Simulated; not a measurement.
# AuPt, PBE: a self-consistent calculation at fixed positions

Program: an electronic-structure code (development build), plane waves with its own PAW datasets. The cell is a known structure type with other elements put in, at an estimated volume. It was generated, and needn't be a real material.

## Input

Lengths are in Å, energies in eV and positions fractional. Keys for the starting density, mixing and convergence are left out.

```yaml
crystal:
  lattice:
    - [0.0, 2.471121, 2.471121]
    - [2.471121, 0.0, 2.471121]
    - [2.471121, 2.471121, 0.0]
  atoms:
    - { symbol: Au, position: [0.0, 0.0, 0.0] }
    - { symbol: Pt, position: [0.5, 0.5, 0.5] }
kpoints:
  mp_grid: { grid: [6, 6, 6], shift: [0.0, 0.0, 0.0] }
magnetization:
  spin_polarized: false
scf:
  occupations: { method: fermi_dirac }
  lower_state_search: "off"
hamiltonian:
  pseudopotentials: { kind: paw }
  xc: pbe
basis:
  ecutwfc: 420
```

## Result

- Free energy: -25670.1294 eV per cell, -12835.0647 eV per atom (its zero depends on the PAW datasets)
- Energy extrapolated to zero smearing: -25670.1150 eV per cell
- Valence electrons: 37
- k-points at the start of the run: 16
- Spin: not polarised

Electrons near each atom are the smooth valence density's integral over a sphere (radii in Å: Au 1.40, Pt 1.40). The spheres may overlap, only waves up to 11 Å⁻¹ are summed, and the values aren't ionic charges.

| Atom | Electrons |
|---|---|
| Au 1 | 18.51 |
| Pt 2 | 17.54 |

Long-wave Fourier components of the smooth valence density, as its integral over the cell times exp(-iG·r), in electrons:

| h k l | d, Å | Re | Im |
|---|---|---|---|
| 0 0 1 | 2.853 | 0.80 | 0.00 |
| 0 1 0 | 2.853 | 0.80 | 0.00 |
| 1 0 0 | 2.853 | 0.80 | 0.00 |
| 1 1 1 | 2.853 | 0.80 | 0.00 |
| 0 1 1 | 2.471 | 18.3 | 0.00 |
| 1 0 1 | 2.471 | 18.3 | 0.00 |
| 1 1 0 | 2.471 | 18.3 | 0.00 |
| 0 1 -1 | 1.747 | 10.4 | 0.00 |
| 1 0 -1 | 1.747 | 10.4 | 0.00 |
| 1 1 2 | 1.747 | 10.4 | 0.00 |
| 1 2 1 | 1.747 | 10.4 | 0.00 |
| 1 -1 0 | 1.747 | 10.4 | 0.00 |
| 2 1 1 | 1.747 | 10.4 | 0.00 |
| 0 1 2 | 1.490 | 0.42 | 0.00 |

This state isn't known to be the ground state.
